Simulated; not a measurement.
# La2Bi4Te2Li, PBE: a self-consistent calculation at fixed positions

Program: an electronic-structure code (development build), plane waves with its own PAW datasets. The cell is a known structure type with other elements put in, at an estimated volume. It was generated, and needn't be a real material.

## Input

Lengths are in Å, energies in eV and positions fractional. Keys for the starting density, mixing and convergence are left out.

```yaml
crystal:
  lattice:
    - [4.718936, 0.0, 0.0]
    - [2.359468, -11.988775, 0.0]
    - [0.0, 0.0, -4.974106]
  atoms:
    - { symbol: La, position: [0.16537, 0.66926, 0.0] }
    - { symbol: La, position: [0.83463, 0.33074, 0.0] }
    - { symbol: Bi, position: [0.05651, 0.88698, 0.5] }
    - { symbol: Bi, position: [0.94349, 0.11302, 0.5] }
    - { symbol: Bi, position: [0.4433, 0.1134, 0.0] }
    - { symbol: Bi, position: [0.5567, 0.8866, 0.0] }
    - { symbol: Te, position: [0.28647, 0.42706, 0.5] }
    - { symbol: Te, position: [0.71353, 0.57294, 0.5] }
    - { symbol: Li, position: [0.0, 0.0, 0.0] }
kpoints:
  mp_grid: { grid: [4, 2, 4], shift: [0.0, 0.0, 0.5] }
magnetization:
  spin_polarized: false
scf:
  occupations: { method: cold, width: 0.0467 }
  lower_state_search: "off"
hamiltonian:
  pseudopotentials: { kind: paw }
  xc: pbe
basis:
  ecutwfc: 420
```

## Result

- Free energy: -76253.5997 eV per cell, -8472.6222 eV per atom (its zero depends on the PAW datasets)
- Energy extrapolated to zero smearing: -76253.5986 eV per cell
- Valence electrons: 117
- k-points at the start of the run: 12
- Spin: not polarised

Electrons near each atom are the smooth valence density's integral over a sphere (radii in Å: La 1.40, Bi 1.40, Te 1.40, Li 1.40). The spheres may overlap, only waves up to 11 Å⁻¹ are summed, and the values aren't ionic charges.

| Atom | Electrons |
|---|---|
| La 1 | 8.11 |
| La 2 | 8.11 |
| Bi 3 | 12.94 |
| Bi 4 | 12.94 |
| Bi 5 | 12.97 |
| Bi 6 | 12.97 |
| Te 7 | 14.11 |
| Te 8 | 14.11 |
| Li 9 | 3.12 |

Long-wave Fourier components of the smooth valence density, as its integral over the cell times exp(-iG·r), in electrons:

| h k l | d, Å | Re | Im |
|---|---|---|---|
| 0 1 0 | 11.989 | 8.78 | 0.00 |
| 0 2 0 | 5.994 | 17.9 | 0.00 |
| 0 0 1 | 4.974 | -9.22 | 0.00 |
| 1 0 0 | 4.630 | 3.46 | 0.00 |
| 1 1 0 | 4.630 | 3.45 | 0.00 |
| 0 1 1 | 4.594 | 18.2 | 0.00 |
| 0 1 -1 | 4.594 | 18.2 | 0.00 |
| 1 2 0 | 4.064 | 5.23 | 0.00 |
| 1 -1 0 | 4.064 | 5.25 | 0.00 |
| 0 3 0 | 3.996 | -12.4 | 0.00 |
| 0 2 1 | 3.828 | -17.5 | 0.00 |
| 0 2 -1 | 3.828 | -17.5 | 0.00 |
| 1 0 1 | 3.389 | -21.8 | 0.00 |
| 1 0 -1 | 3.389 | -21.8 | 0.00 |

This state isn't known to be the ground state.
